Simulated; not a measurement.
# CrS2Li, PBEsol: a self-consistent calculation at fixed positions

Program: an electronic-structure code (development build), plane waves with its own PAW datasets. The cell is strained, with displaced atoms. It was generated, and needn't be a real material.

## Input

Lengths are in Å, energies in eV and positions fractional. Keys for the starting density, mixing and convergence are left out.

```yaml
crystal:
  lattice:
    - [1.830397, 3.042966, -0.083242]
    - [-1.746444, 2.994495, -0.068396]
    - [-0.025862, -0.152501, 6.331297]
  atoms:
    - { symbol: Cr, position: [0.977189, 0.991696, 0.005944], spin: 3, spin_axis: [1.0, 0.0, 0.0] }
    - { symbol: S, position: [0.280477, 0.343589, 0.224391] }
    - { symbol: S, position: [0.543158, 0.654959, 0.742788] }
    - { symbol: Li, position: [0.011679, 0.959985, 0.463976] }
kpoints:
  mp_grid: { grid: [6, 6, 3], shift: [0.5, 0.5, 0.0] }
magnetization:
  noncollinear: true
  spin_orbit: false
  spin_spiral: { q: [-0.099, -0.491, -0.096] }
scf:
  occupations: { method: gaussian, width: 0.0238 }
hamiltonian:
  pseudopotentials: { kind: paw }
  xc: pbesol
basis:
  ecutwfc: 420
```

## Result

- Free energy: -5325.1796 eV per cell, -1331.2949 eV per atom (its zero depends on the PAW datasets)
- Energy extrapolated to zero smearing: -5325.1796 eV per cell
- Valence electrons: 29
- k-points at the start of the run: 54
- Spin: spinor wavefunctions

Electrons near each atom are the smooth valence density's integral over a sphere (radii in Å: Cr 1.40, S 1.32, Li 1.40). The spheres may overlap, only waves up to 11 Å⁻¹ are summed, and the values aren't ionic charges. The spin moments are the program's own, under a smooth weight round each atom that overlaps its neighbours', so an atom can show some of a neighbour's spin and they needn't add up to the total. Each is in the spiral's frame at its atom.

| Atom | Electrons | Spin moment (x, y, z), μB |
|---|---|---|
| Cr 1 | 13.11 | 2.60, 0.00, 0.00 |
| S 2 | 5.40 | -0.01, 0.01, 0.00 |
| S 3 | 5.23 | 0.00, 0.01, 0.00 |
| Li 4 | 2.82 | 0.01, 0.00, 0.00 |

Long-wave Fourier components of the smooth valence density, as the integral over the cell of the density times exp(-iG·r), in electrons:

| h k l | d, Å | Re | Im |
|---|---|---|---|
| 0 0 1 | 6.325 | 10.6 | -0.94 |
| 0 0 2 | 3.163 | 5.67 | -1.07 |
| 1 0 0 | 3.113 | 8.08 | -0.84 |
| 0 1 0 | 3.040 | 8.18 | 0.94 |
| 1 1 0 | 3.015 | 9.94 | 1.51 |
| 1 0 -1 | 2.829 | 10.0 | 3.59 |
| 1 1 -1 | 2.775 | 2.84 | 0.15 |
| 0 1 -1 | 2.760 | 10.5 | 0.39 |
| 1 0 1 | 2.759 | 4.29 | -1.49 |
| 0 1 1 | 2.720 | 3.47 | -1.07 |
| 1 1 1 | 2.671 | 10.0 | 3.08 |
| 1 0 -2 | 2.255 | 10.4 | 1.47 |
| 1 1 -2 | 2.238 | 8.93 | 1.60 |
| 0 1 -2 | 2.212 | 10.3 | 0.35 |

This state isn't known to be the ground state.
